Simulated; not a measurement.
# MgCl2, PBE: a self-consistent calculation at fixed positions

Program: an electronic-structure code (development build), plane waves with its own PAW datasets. The cell is a known structure type with other elements put in, at an estimated volume. It was generated, and needn't be a real material.

## Input

Lengths are in Å, energies in eV and positions fractional. Keys for the starting density, mixing and convergence are left out.

```yaml
crystal:
  lattice:
    - [4.1587, 0.0, 0.0]
    - [-2.07935, 3.601542, 0.0]
    - [0.0, 0.0, 4.749141]
  atoms:
    - { symbol: Mg, position: [0.0, 0.0, 0.0] }
    - { symbol: Cl, position: [0.3333, 0.6667, 0.5] }
    - { symbol: Cl, position: [0.6666, 0.3333, 0.5] }
kpoints:
  mp_grid: { grid: [5, 5, 4], shift: [0.0, 0.0, 0.5] }
magnetization:
  spin_polarized: false
scf:
  occupations: { method: fermi_dirac }
  lower_state_search: "off"
hamiltonian:
  pseudopotentials: { kind: paw }
  xc: pbe
basis:
  ecutwfc: 420
```

## Result

- Free energy: -4081.2226 eV per cell, -1360.4075 eV per atom (its zero depends on the PAW datasets)
- Energy extrapolated to zero smearing: -4081.1554 eV per cell
- Valence electrons: 24
- k-points at the start of the run: 18
- Spin: not polarised

Electrons near each atom are the smooth valence density's integral over a sphere (radii in Å: Mg 1.40, Cl 1.28). The spheres may overlap, only waves up to 11 Å⁻¹ are summed, and the values aren't ionic charges.

| Atom | Electrons |
|---|---|
| Mg 1 | 8.53 |
| Cl 2 | 6.23 |
| Cl 3 | 6.23 |

Long-wave Fourier components of the smooth valence density, as its integral over the cell times exp(-iG·r), in electrons:

| h k l | d, Å | Re | Im |
|---|---|---|---|
| 0 0 1 | 4.749 | -2.40 | 0.00 |
| 0 1 0 | 3.602 | 3.17 | 0.00 |
| 1 0 0 | 3.602 | 3.17 | 0.00 |
| 1 -1 0 | 3.602 | 3.17 | 0.00 |
| 0 1 1 | 2.870 | 10.1 | 0.00 |
| 0 1 -1 | 2.870 | 10.1 | 0.00 |
| 1 0 1 | 2.870 | 10.1 | 0.00 |
| 1 0 -1 | 2.870 | 10.1 | 0.00 |
| 1 -1 1 | 2.870 | 10.1 | 0.00 |
| 1 -1 -1 | 2.870 | 10.1 | 0.00 |
| 0 0 2 | 2.375 | 10.8 | 0.00 |
| 1 1 0 | 2.079 | 9.16 | 0.00 |
| 1 -2 0 | 2.079 | 9.16 | 0.00 |
| 2 -1 0 | 2.079 | 9.16 | 0.00 |

This state isn't known to be the ground state.
